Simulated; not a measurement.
# CNH3, PBE: a self-consistent calculation at fixed positions

Program: an electronic-structure code (development build), plane waves with its own PAW datasets. The system is an isolated atom, molecule or cluster in a periodic box.

## Input

Lengths are in Å, energies in eV and positions fractional. Keys for the starting density, mixing and convergence are left out.

```yaml
crystal:
  lattice:
    - [12.375834, 0.0, 0.0]
    - [0.0, 13.287496, 0.0]
    - [0.0, 0.0, 12.816035]
  atoms:
    - { symbol: C, position: [0.500381737, 0.510040463, 0.459019248] }
    - { symbol: "N", position: [0.444684556, 0.481445653, 0.538552648] }
    - { symbol: H, position: [0.555315444, 0.460148714, 0.429410689] }
    - { symbol: H, position: [0.489641477, 0.585825466, 0.43077883] }
    - { symbol: H, position: [0.455175792, 0.414174534, 0.570589311] }
kpoints:
  mp_grid: { grid: [1, 1, 1], shift: [0.0, 0.0, 0.0] }
magnetization:
  spin_polarized: false
scf:
  occupations: { method: fermi_dirac }
  lower_state_search: "off"
hamiltonian:
  pseudopotentials: { kind: paw }
  xc: pbe
basis:
  ecutwfc: 420
```

## Result

- Free energy: -681.9271 eV per cell, -136.3854 eV per atom (its zero depends on the PAW datasets)
- Energy extrapolated to zero smearing: -681.9271 eV per cell
- Valence electrons: 12
- k-points at the start of the run: 1
- Spin: not polarised

Electrons near each atom are the smooth valence density's integral over a sphere (radii in Å: C 1.06, N 1.02, H 0.66). The spheres may overlap, only waves up to 11 Å⁻¹ are summed, and the values aren't ionic charges.

| Atom | Electrons |
|---|---|
| C 1 | 4.80 |
| N 2 | 5.37 |
| H 3 | 0.97 |
| H 4 | 0.89 |
| H 5 | 1.01 |

Long-wave Fourier components of the smooth valence density, as its integral over the cell times exp(-iG·r), in electrons:

| h k l | d, Å | Re | Im |
|---|---|---|---|
| 0 1 0 | 13.287 | -11.4 | -0.49 |
| 0 0 1 | 12.816 | -11.1 | -0.13 |
| 1 0 0 | 12.376 | -11.2 | -1.77 |
| 0 1 1 | 9.225 | 11.0 | 0.58 |
| 0 1 -1 | 9.225 | 10.2 | 0.35 |
| 1 1 0 | 9.056 | 10.5 | 2.12 |
| 1 -1 0 | 9.056 | 10.9 | 1.27 |
| 1 0 1 | 8.903 | 11.1 | 1.87 |
| 1 0 -1 | 8.903 | 9.78 | 1.47 |
| 1 1 1 | 7.396 | -10.8 | -2.30 |
| 1 1 -1 | 7.396 | -8.70 | -1.70 |
| 1 -1 1 | 7.396 | -10.3 | -1.26 |
| 1 -1 -1 | 7.396 | -9.90 | -1.14 |
| 0 2 0 | 6.644 | 9.80 | 0.93 |

This state isn't known to be the ground state.
